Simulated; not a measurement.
# ErS, HSE06: a self-consistent calculation at fixed positions

Program: an electronic-structure code (development build), plane waves with its own PAW datasets. The cell is a known structure type with other elements put in, at an estimated volume. It was generated, and needn't be a real material.

## Input

Lengths are in Å, energies in eV and positions fractional. Keys for the starting density, mixing and convergence are left out.

```yaml
crystal:
  lattice:
    - [0.0, 2.772982, 2.772982]
    - [2.772982, 0.0, 2.772982]
    - [2.772982, 2.772982, 0.0]
  atoms:
    - { symbol: Er, position: [0.0, 0.0, 0.0] }
    - { symbol: S, position: [0.5, 0.5, 0.5] }
kpoints:
  mp_grid: { grid: [3, 3, 3], shift: [0, 0, 0] }
magnetization:
  spin_polarized: false
scf:
  occupations: { method: cold, width: 0.0324 }
hamiltonian:
  pseudopotentials: { kind: paw }
  xc: hse06
basis:
  ecutwfc: 420
```

## Result

The hybrid ran on the mesh above. Its free energy and density were then corrected to a 6×6×6 mesh, by adding the change that a PBE run showed between the two meshes.

- Free energy: -12991.1709 eV per cell, -6495.5854 eV per atom (its zero depends on the PAW datasets)
- Valence electrons: 28
- Spin: not polarised

Electrons near each atom are the smooth valence density's integral over a sphere (radii in Å: Er 1.40, S 1.32). The spheres may overlap, only waves up to 11 Å⁻¹ are summed, and the values aren't ionic charges.

| Atom | Electrons |
|---|---|
| Er 1 | 20.15 |
| S 2 | 5.55 |

Long-wave Fourier components of the smooth valence density, as its integral over the cell times exp(-iG·r), in electrons:

| h k l | d, Å | Re | Im |
|---|---|---|---|
| 0 0 1 | 3.202 | 12.3 | 0.00 |
| 0 1 0 | 3.202 | 12.3 | 0.00 |
| 1 0 0 | 3.202 | 12.3 | 0.00 |
| 1 1 1 | 3.202 | 12.3 | 0.00 |
| 0 1 1 | 2.773 | 16.3 | 0.00 |
| 1 0 1 | 2.773 | 16.3 | 0.00 |
| 1 1 0 | 2.773 | 16.3 | 0.00 |
| 0 1 -1 | 1.961 | 10.8 | 0.00 |
| 1 0 -1 | 1.961 | 10.8 | 0.00 |
| 1 1 2 | 1.961 | 10.8 | 0.00 |
| 1 -1 0 | 1.961 | 10.8 | 0.00 |
| 1 2 1 | 1.961 | 10.9 | 0.00 |
| 2 1 1 | 1.961 | 10.8 | 0.00 |
| 0 1 2 | 1.672 | 8.00 | 0.00 |

This state isn't known to be the ground state.
